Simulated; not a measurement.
# Re4H4In4Ce4, PBE: a self-consistent calculation at fixed positions

Program: an electronic-structure code (development build), plane waves with its own PAW datasets. The cell is a known structure type with other elements put in, then strained and with its atoms displaced. It was generated, and needn't be a real material.

## Input

Lengths are in Å, energies in eV and positions fractional. Keys for the starting density, mixing and convergence are left out.

```yaml
crystal:
  lattice:
    - [7.306975, 0.078792, 0.087525]
    - [0.091942, 8.796142, -0.192112]
    - [0.053182, -0.100037, 4.442479]
  atoms:
    - { symbol: Re, position: [0.779003, 0.895807, 0.250107] }
    - { symbol: Re, position: [0.214662, 0.104075, 0.722363] }
    - { symbol: Re, position: [0.71046, 0.397644, 0.728082] }
    - { symbol: Re, position: [0.28157, 0.60373, 0.236179] }
    - { symbol: H, position: [0.43022, 0.077411, 0.769666] }
    - { symbol: H, position: [0.565994, 0.922865, 0.264672] }
    - { symbol: H, position: [0.064524, 0.571989, 0.264182] }
    - { symbol: H, position: [0.93584, 0.422188, 0.764022] }
    - { symbol: In, position: [0.667104, 0.572626, 0.257733] }
    - { symbol: In, position: [0.320559, 0.421923, 0.747865] }
    - { symbol: In, position: [0.824701, 0.076685, 0.760535] }
    - { symbol: In, position: [0.171848, 0.925392, 0.259093] }
    - { symbol: Ce, position: [0.005821, 0.31277, 0.207396] }
    - { symbol: Ce, position: [0.994111, 0.691362, 0.726853] }
    - { symbol: Ce, position: [0.490196, 0.809087, 0.718378] }
    - { symbol: Ce, position: [0.511246, 0.193645, 0.21194] }
kpoints:
  mp_grid: { grid: [3, 2, 4], shift: [0.5, 0.5, 0.5] }
magnetization:
  spin_polarized: false
scf:
  occupations: { method: fermi_dirac, width: 0.038 }
  lower_state_search: "off"
hamiltonian:
  pseudopotentials: { kind: paw }
  xc: pbe
basis:
  ecutwfc: 420
```

## Result

- Free energy: -92228.0668 eV per cell, -5764.2542 eV per atom (its zero depends on the PAW datasets)
- Energy extrapolated to zero smearing: -92228.0168 eV per cell
- Valence electrons: 164
- k-points at the start of the run: 12
- Spin: not polarised

Electrons near each atom are the smooth valence density's integral over a sphere (radii in Å: Re 1.40, H 0.66, In 1.40, Ce 1.40). The spheres may overlap, only waves up to 11 Å⁻¹ are summed, and the values aren't ionic charges.

| Atom | Electrons |
|---|---|
| Re 1 | 13.75 |
| Re 2 | 13.74 |
| Re 3 | 13.68 |
| Re 4 | 13.73 |
| H 5 | 0.78 |
| H 6 | 0.80 |
| H 7 | 0.78 |
| H 8 | 0.75 |
| In 9 | 11.72 |
| In 10 | 11.71 |
| In 11 | 11.69 |
| In 12 | 11.71 |
| Ce 13 | 9.37 |
| Ce 14 | 9.36 |
| Ce 15 | 9.36 |
| Ce 16 | 9.36 |

Long-wave Fourier components of the smooth valence density, as its integral over the cell times exp(-iG·r), in electrons:

| h k l | d, Å | Re | Im |
|---|---|---|---|
| 0 1 0 | 8.788 | -0.52 | -0.40 |
| 1 0 0 | 7.304 | -0.56 | -0.27 |
| 1 1 0 | 5.679 | 10.9 | 0.39 |
| 1 -1 0 | 5.557 | 10.2 | 0.37 |
| 0 0 1 | 4.438 | -1.87 | 0.02 |
| 0 2 0 | 4.394 | 14.9 | 0.70 |
| 0 1 -1 | 4.035 | -20.2 | -3.89 |
| 0 1 1 | 3.892 | 18.7 | -3.36 |
| 1 0 1 | 3.835 | 1.10 | 0.72 |
| 1 2 0 | 3.802 | -12.5 | -0.16 |
| 1 0 -1 | 3.752 | 0.12 | -0.15 |
| 1 -2 0 | 3.729 | 12.6 | 0.53 |
| 2 0 0 | 3.652 | -30.2 | -2.76 |
| 1 -1 1 | 3.550 | 2.45 | 4.34 |

This state isn't known to be the ground state.
